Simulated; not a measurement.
# Ti2Ca2Si2O10, BLYP: a self-consistent calculation at fixed positions

Program: an electronic-structure code (development build), plane waves with its own PAW datasets. The cell matches entry 9001843 of the Crystallography Open Database, at 0.977 times its volume per atom.

## Input

Lengths are in Å, energies in eV and positions fractional. Keys for the starting density, mixing and convergence are left out.

```yaml
crystal:
  lattice:
    - [-6.98020302, 0.0, 0.0]
    - [-1.30674902, -4.32214354, 2.97515923]
    - [-1.30674902, 4.32214354, 2.97515923]
  atoms:
    - { symbol: Ti, position: [0.5, 0.5, 0.5] }
    - { symbol: Ti, position: [0.0, 0.5, 0.5] }
    - { symbol: Ca, position: [0.75, 0.83132, 0.16868] }
    - { symbol: Ca, position: [0.25, 0.16868, 0.83132] }
    - { symbol: Si, position: [0.25, 0.81738, 0.18262] }
    - { symbol: Si, position: [0.75, 0.18262, 0.81738] }
    - { symbol: O, position: [0.25, 0.4302, 0.5698] }
    - { symbol: O, position: [0.75, 0.5698, 0.4302] }
    - { symbol: O, position: [0.0886, 0.1192, 0.2514] }
    - { symbol: O, position: [0.4114, 0.7486, 0.8808] }
    - { symbol: O, position: [0.9114, 0.8808, 0.7486] }
    - { symbol: O, position: [0.5886, 0.2514, 0.1192] }
    - { symbol: O, position: [0.6173, 0.1862, 0.6078] }
    - { symbol: O, position: [0.8827, 0.3922, 0.8138] }
    - { symbol: O, position: [0.3827, 0.8138, 0.3922] }
    - { symbol: O, position: [0.1173, 0.6078, 0.1862] }
kpoints:
  mp_grid: { grid: [3, 4, 4], shift: [0.5, 0.5, 0.5] }
magnetization:
  spin_polarized: false
scf:
  occupations: { method: fermi_dirac }
  lower_state_search: "off"
hamiltonian:
  pseudopotentials: { kind: paw }
  xc: blyp
basis:
  ecutwfc: 420
```

## Result

- Free energy: -15654.8600 eV per cell, -978.4287 eV per atom (its zero depends on the PAW datasets)
- Energy extrapolated to zero smearing: -15654.8600 eV per cell
- Valence electrons: 112
- k-points at the start of the run: 16
- Spin: not polarised

Electrons near each atom are the smooth valence density's integral over a sphere (radii in Å: Ti 1.40, Ca 1.40, Si 1.40, O 0.95). The spheres may overlap, only waves up to 11 Å⁻¹ are summed, and the values aren't ionic charges.

| Atom | Electrons |
|---|---|
| Ti 1 | 12.18 |
| Ti 2 | 12.18 |
| Ca 3 | 8.57 |
| Ca 4 | 8.57 |
| Si 5 | 7.29 |
| Si 6 | 7.29 |
| O 7 | 5.83 |
| O 8 | 5.83 |
| O 9 | 5.88 |
| O 10 | 5.88 |
| O 11 | 5.88 |
| O 12 | 5.88 |
| O 13 | 5.89 |
| O 14 | 5.89 |
| O 15 | 5.89 |
| O 16 | 5.89 |

Long-wave Fourier components of the smooth valence density, as its integral over the cell times exp(-iG·r), in electrons:

| h k l | d, Å | Re | Im |
|---|---|---|---|
| 0 0 1 | 4.901 | -15.9 | 0.00 |
| 0 1 0 | 4.901 | -15.9 | 0.00 |
| 1 0 1 | 4.716 | 3.25 | 0.00 |
| 1 1 0 | 4.716 | -3.25 | 0.00 |
| 0 1 -1 | 4.322 | 10.3 | 0.00 |
| 1 1 -1 | 3.580 | 0.33 | 0.00 |
| 1 -1 1 | 3.580 | -0.33 | 0.00 |
| 1 0 -1 | 3.385 | 1.46 | 0.00 |
| 1 -1 0 | 3.385 | -1.46 | 0.00 |
| 2 0 1 | 3.207 | -27.5 | 0.00 |
| 2 1 0 | 3.207 | -27.5 | 0.00 |
| 2 0 0 | 3.196 | 1.50 | 0.00 |
| 0 1 1 | 2.975 | 28.8 | 0.00 |
| 2 1 1 | 2.814 | -6.96 | 0.00 |

This state isn't known to be the ground state.
